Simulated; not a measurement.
# Y2VK, PBE: a self-consistent calculation at fixed positions

Program: an electronic-structure code (development build), plane waves with its own PAW datasets. The cell is a known structure type with other elements put in, at an estimated volume. It was generated, and needn't be a real material.

## Input

Lengths are in Å, energies in eV and positions fractional. Keys for the starting density, mixing and convergence are left out.

```yaml
crystal:
  lattice:
    - [0.0, 3.920279, 0.0]
    - [3.395385, -1.960139, 0.0]
    - [-1.130169, 1.960139, -7.623773]
  atoms:
    - { symbol: "Y", position: [0.77273, 0.72715, 0.18169] }
    - { symbol: "Y", position: [0.22727, 0.27285, 0.81831] }
    - { symbol: V, position: [0.5, 0.0, 0.0] }
    - { symbol: K, position: [0.0, 0.5, 0.5] }
kpoints:
  mp_grid: { grid: [5, 5, 3], shift: [0.5, 0.5, 0.0] }
magnetization:
  spin_polarized: false
scf:
  occupations: { method: fermi_dirac }
  lower_state_search: "off"
hamiltonian:
  pseudopotentials: { kind: paw }
  xc: pbe
basis:
  ecutwfc: 420
```

## Result

- Free energy: -12143.0491 eV per cell, -3035.7623 eV per atom (its zero depends on the PAW datasets)
- Energy extrapolated to zero smearing: -12142.9310 eV per cell
- Valence electrons: 44
- k-points at the start of the run: 38
- Spin: not polarised

Electrons near each atom are the smooth valence density's integral over a sphere (radii in Å: Y 1.40, V 1.40, K 1.40). The spheres may overlap, only waves up to 11 Å⁻¹ are summed, and the values aren't ionic charges.

| Atom | Electrons |
|---|---|
| Y 1 | 9.17 |
| Y 2 | 9.17 |
| V 3 | 12.45 |
| K 4 | 7.96 |

Long-wave Fourier components of the smooth valence density, as its integral over the cell times exp(-iG·r), in electrons:

| h k l | d, Å | Re | Im |
|---|---|---|---|
| 0 0 1 | 7.624 | 12.2 | 0.00 |
| 0 0 2 | 3.812 | 6.98 | 0.00 |
| 0 1 0 | 3.359 | 1.88 | 0.00 |
| 1 0 0 | 3.358 | -1.89 | 0.00 |
| 1 -1 1 | 3.358 | -1.89 | 0.00 |
| 1 0 1 | 3.255 | -3.24 | 0.00 |
| 1 -1 0 | 3.255 | -3.25 | 0.00 |
| 0 1 -1 | 3.255 | 3.24 | 0.00 |
| 0 1 1 | 2.920 | 21.5 | 0.00 |
| 1 0 -1 | 2.919 | -21.5 | 0.00 |
| 1 -1 2 | 2.919 | -21.5 | 0.00 |
| 1 0 2 | 2.726 | 3.09 | 0.00 |
| 1 -1 -1 | 2.726 | 3.09 | 0.00 |
| 0 1 -2 | 2.726 | -3.09 | 0.00 |

This state isn't known to be the ground state.
